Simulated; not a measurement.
# Si2CaNi2, r2SCAN0: a self-consistent calculation at fixed positions

Program: an electronic-structure code (development build), plane waves with its own PAW datasets. The cell is a known structure type with other elements put in, at an estimated volume. It was generated, and needn't be a real material.

## Input

Lengths are in Å, energies in eV and positions fractional. Keys for the starting density, mixing and convergence are left out.

```yaml
crystal:
  lattice:
    - [0.0, 4.007739, 0.0]
    - [4.007739, 0.0, 0.0]
    - [2.003869, 2.003869, -4.960073]
  atoms:
    - { symbol: Si, position: [0.384, 0.384, 0.232], spin: 0.0 }
    - { symbol: Si, position: [0.616, 0.616, 0.768], spin: 0.0 }
    - { symbol: Ca, position: [0.0, 0.0, 0.0], spin: 0.0 }
    - { symbol: Ni, position: [0.75, 0.25, 0.5], spin: 2.0 }
    - { symbol: Ni, position: [0.25, 0.75, 0.5], spin: -2.0 }
kpoints:
  mp_grid: { grid: [5, 5, 4], shift: [0, 0, 0] }
magnetization:
  spin_polarized: true
scf:
  occupations: { method: fermi_dirac }
hamiltonian:
  pseudopotentials: { kind: paw }
  xc: r2scan0
basis:
  ecutwfc: 500
```

## Result

- Free energy: -14786.7503 eV per cell, -2957.3501 eV per atom (its zero depends on the PAW datasets)
- Energy extrapolated to zero smearing: -14786.7423 eV per cell
- Valence electrons: 54
- k-points at the start of the run: 33
- Spin: collinear
- Total spin moment of the cell: about 1.3 μB

Electrons near each atom are the smooth valence density's integral over a sphere (radii in Å: Si 1.40, Ca 1.40, Ni 1.38). The spheres may overlap, only waves up to 11 Å⁻¹ are summed, and the values aren't ionic charges. The spin moments are the program's own, from other spheres that don't overlap.

| Atom | Electrons | Spin moment, μB |
|---|---|---|
| Si 1 | 3.58 | 0.01 |
| Si 2 | 3.58 | 0.01 |
| Ca 3 | 8.50 | 0.02 |
| Ni 4 | 17.69 | 0.75 |
| Ni 5 | 17.69 | 0.75 |

Long-wave Fourier components of the smooth valence density, as its integral over the cell times exp(-iG·r), in electrons:

| h k l | d, Å | Re | Im |
|---|---|---|---|
| 0 0 1 | 4.960 | -24.0 | 0.00 |
| 0 1 0 | 3.716 | 3.96 | 0.00 |
| 0 1 1 | 3.716 | 3.96 | 0.00 |
| 1 0 0 | 3.716 | 3.96 | 0.00 |
| 1 0 1 | 3.716 | 3.96 | 0.00 |
| 1 1 1 | 2.834 | -19.5 | 0.00 |
| 1 -1 0 | 2.834 | -19.5 | 0.00 |
| 0 1 -1 | 2.551 | 5.41 | 0.00 |
| 1 0 -1 | 2.551 | 5.41 | 0.00 |
| 0 1 2 | 2.551 | 5.41 | 0.00 |
| 1 0 2 | 2.551 | 5.41 | 0.00 |
| 0 0 2 | 2.480 | 28.1 | 0.00 |
| 1 1 2 | 2.461 | 29.2 | 0.00 |
| 1 1 0 | 2.461 | 29.2 | 0.00 |

This state isn't known to be the ground state.
